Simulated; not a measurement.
# Sb2Mn6, a composed functional: a self-consistent calculation at fixed positions

Program: an electronic-structure code (development build), plane waves with its own PAW datasets. The cell is a known structure type with other elements put in, then strained and with its atoms displaced. It was generated, and needn't be a real material.

## Input

Lengths are in Å, energies in eV and positions fractional. Keys for the starting density, mixing and convergence are left out.

```yaml
crystal:
  lattice:
    - [5.019752, -0.037226, -0.050556]
    - [-0.037226, 5.145848, -0.019943]
    - [-0.050556, -0.019943, 5.162327]
  atoms:
    - { symbol: Sb, position: [0.054442, 0.988837, 0.990766] }
    - { symbol: Sb, position: [0.520704, 0.489101, 0.563499] }
    - { symbol: Mn, position: [0.229693, 0.992974, 0.417153] }
    - { symbol: Mn, position: [0.56407, 0.71656, 0.02269] }
    - { symbol: Mn, position: [0.768539, 0.991388, 0.473746] }
    - { symbol: Mn, position: [0.519049, 0.222025, 0.012941] }
    - { symbol: Mn, position: [0.019078, 0.495309, 0.790677] }
    - { symbol: Mn, position: [0.986741, 0.511043, 0.249241] }
kpoints:
  mp_grid: { grid: [4, 4, 4], shift: [0.5, 0.0, 0.0] }
magnetization:
  spin_polarized: false
scf:
  occupations: { method: fermi_dirac }
  lower_state_search: "off"
hamiltonian:
  pseudopotentials: { kind: paw }
  xc:
    exchange: { pbe: { weight: 1.0, kappa: 0.506, mu: 0.2674 } }
    correlation: { pbe: { weight: 1.0, beta: 0.0784 } }
basis:
  ecutwfc: 420
```

## Result

- Free energy: -36445.2402 eV per cell, -4555.6550 eV per atom (its zero depends on the PAW datasets)
- Energy extrapolated to zero smearing: -36444.8943 eV per cell
- Valence electrons: 120
- k-points at the start of the run: 32
- Spin: not polarised

Electrons near each atom are the smooth valence density's integral over a sphere (radii in Å: Sb 1.40, Mn 1.40). The spheres may overlap, only waves up to 11 Å⁻¹ are summed, and the values aren't ionic charges.

| Atom | Electrons |
|---|---|
| Sb 1 | 13.33 |
| Sb 2 | 13.17 |
| Mn 3 | 14.55 |
| Mn 4 | 14.42 |
| Mn 5 | 14.33 |
| Mn 6 | 14.40 |
| Mn 7 | 14.43 |
| Mn 8 | 14.35 |

Long-wave Fourier components of the smooth valence density, as its integral over the cell times exp(-iG·r), in electrons:

| h k l | d, Å | Re | Im |
|---|---|---|---|
| 0 0 1 | 5.161 | 6.09 | -6.60 |
| 0 1 0 | 5.145 | -0.43 | 1.75 |
| 1 0 0 | 5.019 | 3.58 | 3.71 |
| 0 1 -1 | 3.659 | -7.64 | 10.7 |
| 1 0 -1 | 3.635 | -1.62 | 1.81 |
| 0 1 1 | 3.630 | -2.84 | -10.5 |
| 1 -1 0 | 3.619 | 2.72 | -7.93 |
| 1 1 0 | 3.566 | -3.26 | -2.14 |
| 1 0 1 | 3.563 | -3.83 | -2.76 |
| 1 -1 -1 | 2.976 | 3.13 | -6.96 |
| 1 1 -1 | 2.962 | -2.37 | -6.31 |
| 1 -1 1 | 2.951 | -7.43 | -1.38 |
| 1 1 1 | 2.908 | -11.6 | 0.83 |
| 0 0 2 | 2.581 | 27.4 | 6.90 |

This state isn't known to be the ground state.
